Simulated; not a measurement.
# Cu4O4Pb2, r2SCAN: a self-consistent calculation at fixed positions

Program: an electronic-structure code (development build), plane waves with its own PAW datasets. The cell is a known structure type with other elements put in, then strained and with its atoms displaced. It was generated, and needn't be a real material.

## Input

Lengths are in Å, energies in eV and positions fractional. Keys for the starting density, mixing and convergence are left out.

```yaml
crystal:
  lattice:
    - [2.665964, 3.98286, 3.028661]
    - [5.588796, 0.04181, 0.065953]
    - [-2.606054, 4.007049, -3.112712]
  atoms:
    - { symbol: Cu, position: [0.986616, 0.48536, 0.504556] }
    - { symbol: Cu, position: [0.980742, 0.046106, 0.526925] }
    - { symbol: O, position: [0.612367, 0.871005, 0.769342] }
    - { symbol: O, position: [0.230502, 0.57333, 0.112187] }
    - { symbol: O, position: [0.389607, 0.12422, 0.242488] }
    - { symbol: O, position: [0.747913, 0.364288, 0.85489] }
    - { symbol: Pb, position: [0.400411, 0.713724, 0.853915] }
    - { symbol: Pb, position: [0.617094, 0.284836, 0.151914] }
    - { symbol: Cu, position: [0.49058, 0.98321, 0.490201] }
    - { symbol: Cu, position: [0.000118, 0.516476, 0.001788] }
kpoints:
  mp_grid: { grid: [4, 4, 4], shift: [0.5, 0.5, 0.5] }
magnetization:
  spin_polarized: false
scf:
  occupations: { method: fermi_dirac, width: 0.0241 }
  lower_state_search: "off"
hamiltonian:
  pseudopotentials: { kind: paw }
  xc: r2scan
basis:
  ecutwfc: 500
```

## Result

- Free energy: -52633.6137 eV per cell, -5263.3614 eV per atom (its zero depends on the PAW datasets)
- Energy extrapolated to zero smearing: -52633.6137 eV per cell
- Valence electrons: 128
- k-points at the start of the run: 32
- Spin: not polarised

Electrons near each atom are the smooth valence density's integral over a sphere (radii in Å: Cu 1.40, O 0.95, Pb 1.40). The spheres may overlap, only waves up to 11 Å⁻¹ are summed, and the values aren't ionic charges.

| Atom | Electrons |
|---|---|
| Cu 1 | 18.44 |
| Cu 2 | 18.78 |
| O 3 | 5.78 |
| O 4 | 5.98 |
| O 5 | 5.74 |
| O 6 | 5.88 |
| Pb 7 | 12.44 |
| Pb 8 | 12.25 |
| Cu 9 | 18.75 |
| Cu 10 | 19.83 |

Long-wave Fourier components of the smooth valence density, as the integral over the cell of the density times exp(-iG·r), in electrons:

| h k l | d, Å | Re | Im |
|---|---|---|---|
| 0 0 1 | 4.887 | -12.7 | 2.62 |
| 1 0 0 | 4.788 | 9.70 | 3.36 |
| 1 1 0 | 4.607 | -21.7 | -6.09 |
| 0 1 -1 | 4.547 | -22.0 | 4.60 |
| 0 1 0 | 4.197 | -5.75 | -4.29 |
| 1 1 -1 | 4.032 | -4.79 | 6.10 |
| 1 0 1 | 3.994 | -13.1 | 0.63 |
| 1 0 -1 | 3.039 | -2.15 | -5.36 |
| 1 1 1 | 2.930 | 22.6 | 14.0 |
| 1 -1 1 | 2.857 | -21.3 | -3.46 |
| 0 1 -2 | 2.843 | 4.49 | -0.37 |
| 2 1 0 | 2.832 | 0.28 | 4.15 |
| 1 2 -1 | 2.792 | 3.73 | -2.03 |
| 0 1 1 | 2.591 | -43.3 | 6.30 |

This state isn't known to be the ground state.
